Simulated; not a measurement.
# EuSe2Rb, PBE: a self-consistent calculation at fixed positions

Program: an electronic-structure code (development build), plane waves with its own PAW datasets. The cell is disordered. It was generated, and needn't be a real material.

## Input

Lengths are in Å, energies in eV and positions fractional. Keys for the starting density, mixing and convergence are left out.

```yaml
crystal:
  lattice:
    - [5.342679, -0.559441, -0.367874]
    - [-0.130347, 4.974256, 0.722828]
    - [0.585061, -0.200846, 4.727964]
  atoms:
    - { symbol: Eu, position: [0.457912, 0.635071, 0.162635] }
    - { symbol: Se, position: [0.314098, 0.951774, 0.64366] }
    - { symbol: Se, position: [7.3e-05, 0.915075, 0.108509] }
    - { symbol: Rb, position: [0.864912, 0.285654, 0.583735] }
kpoints:
  mp_grid: { grid: [4, 4, 4], shift: [0.0, 0.0, 0.5] }
magnetization:
  spin_polarized: false
scf:
  occupations: { method: fermi_dirac }
  lower_state_search: "off"
hamiltonian:
  pseudopotentials: { kind: paw }
  xc: pbe
basis:
  ecutwfc: 420
```

## Result

- Free energy: -22968.5242 eV per cell, -5742.1311 eV per atom (its zero depends on the PAW datasets)
- Energy extrapolated to zero smearing: -22968.0630 eV per cell
- Valence electrons: 58
- k-points at the start of the run: 32
- Spin: not polarised

Electrons near each atom are the smooth valence density's integral over a sphere (radii in Å: Eu 1.40, Se 1.40, Rb 1.40). The spheres may overlap, only waves up to 11 Å⁻¹ are summed, and the values aren't ionic charges.

| Atom | Electrons |
|---|---|
| Eu 1 | 14.73 |
| Se 2 | 15.02 |
| Se 3 | 15.03 |
| Rb 4 | 7.54 |

Long-wave Fourier components of the smooth valence density, as its integral over the cell times exp(-iG·r), in electrons:

| h k l | d, Å | Re | Im |
|---|---|---|---|
| 1 0 0 | 5.319 | -0.12 | -11.4 |
| 0 1 0 | 4.951 | 15.0 | 14.9 |
| 0 0 1 | 4.733 | 3.39 | -5.79 |
| 1 -1 0 | 3.918 | 2.94 | -2.80 |
| 1 0 1 | 3.671 | 8.28 | 1.54 |
| 0 1 1 | 3.620 | 8.85 | 19.5 |
| 1 0 -1 | 3.414 | -0.40 | 2.87 |
| 1 1 0 | 3.387 | 20.5 | -15.5 |
| 0 1 -1 | 3.252 | -11.7 | 2.68 |
| 1 -1 -1 | 3.065 | 7.87 | 21.0 |
| 1 -1 1 | 2.973 | 26.3 | -13.2 |
| 1 1 1 | 2.925 | 18.8 | -1.31 |
| 2 0 0 | 2.659 | 10.1 | 15.2 |
| 1 1 -1 | 2.611 | 0.94 | 21.1 |

This state isn't known to be the ground state.
